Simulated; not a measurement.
# ScCl2O2H4, a composed functional: a self-consistent calculation at fixed positions

Program: an electronic-structure code (development build), plane waves with its own PAW datasets. The cell is a known structure type with other elements put in, then strained and with its atoms displaced. It was generated, and needn't be a real material.

## Input

Lengths are in Å, energies in eV and positions fractional. Keys for the starting density, mixing and convergence are left out.

```yaml
crystal:
  lattice:
    - [3.731601, 4.485456, -0.129513]
    - [3.625362, -4.393643, -0.009928]
    - [0.633834, 0.057472, -3.608125]
  atoms:
    - { symbol: Sc, position: [0.990699, 0.978976, 0.999758] }
    - { symbol: Cl, position: [0.253536, 0.235822, 0.445143] }
    - { symbol: Cl, position: [0.74753, 0.750353, 0.572733] }
    - { symbol: O, position: [0.247733, 0.773549, 0.000826] }
    - { symbol: O, position: [0.749093, 0.259863, 0.007382] }
    - { symbol: H, position: [0.395269, 0.770199, 0.843316] }
    - { symbol: H, position: [0.220109, 0.617876, 0.159906] }
    - { symbol: H, position: [0.61307, 0.24265, 0.155814] }
    - { symbol: H, position: [0.776671, 0.39062, 0.841553] }
kpoints:
  mp_grid: { grid: [3, 3, 5], shift: [0.5, 0.5, 0.5] }
magnetization:
  spin_polarized: false
scf:
  occupations: { method: gaussian, width: 0.0484 }
  lower_state_search: "off"
hamiltonian:
  pseudopotentials: { kind: paw }
  xc:
    exchange: { pbe: { weight: 1.0, kappa: 1.051, mu: 0.2182 } }
    correlation: { pbe: { weight: 1.0, beta: 0.0628 } }
basis:
  ecutwfc: 420
```

## Result

- Free energy: -5507.2706 eV per cell, -611.9190 eV per atom (its zero depends on the PAW datasets)
- Energy extrapolated to zero smearing: -5507.2699 eV per cell
- Valence electrons: 41
- k-points at the start of the run: 23
- Spin: not polarised

Electrons near each atom are the smooth valence density's integral over a sphere (radii in Å: Sc 1.40, Cl 1.28, O 0.95, H 0.66). The spheres may overlap, only waves up to 11 Å⁻¹ are summed, and the values aren't ionic charges.

| Atom | Electrons |
|---|---|
| Sc 1 | 9.75 |
| Cl 2 | 6.28 |
| Cl 3 | 6.32 |
| O 4 | 6.04 |
| O 5 | 6.18 |
| H 6 | 1.04 |
| H 7 | 1.00 |
| H 8 | 1.32 |
| H 9 | 1.29 |

Long-wave Fourier components of the smooth valence density, as its integral over the cell times exp(-iG·r), in electrons:

| h k l | d, Å | Re | Im |
|---|---|---|---|
| 1 0 0 | 5.654 | 7.93 | 0.57 |
| 0 1 0 | 5.549 | 8.91 | 1.11 |
| 1 -1 0 | 4.437 | 5.99 | -2.39 |
| 1 1 0 | 3.611 | 9.48 | 0.02 |
| 0 0 1 | 3.595 | 10.4 | 0.21 |
| 1 0 1 | 3.292 | 3.40 | 0.64 |
| 0 1 1 | 3.214 | 2.85 | 0.91 |
| 0 1 -1 | 2.852 | 8.72 | 0.91 |
| 1 1 1 | 2.832 | 22.2 | -0.05 |
| 1 -1 1 | 2.830 | -9.58 | -0.60 |
| 1 0 -1 | 2.827 | 8.43 | 0.57 |
| 2 0 0 | 2.827 | -9.95 | 0.55 |
| 0 2 0 | 2.775 | -9.67 | 2.92 |
| 1 -1 -1 | 2.757 | -8.82 | -1.77 |

This state isn't known to be the ground state.
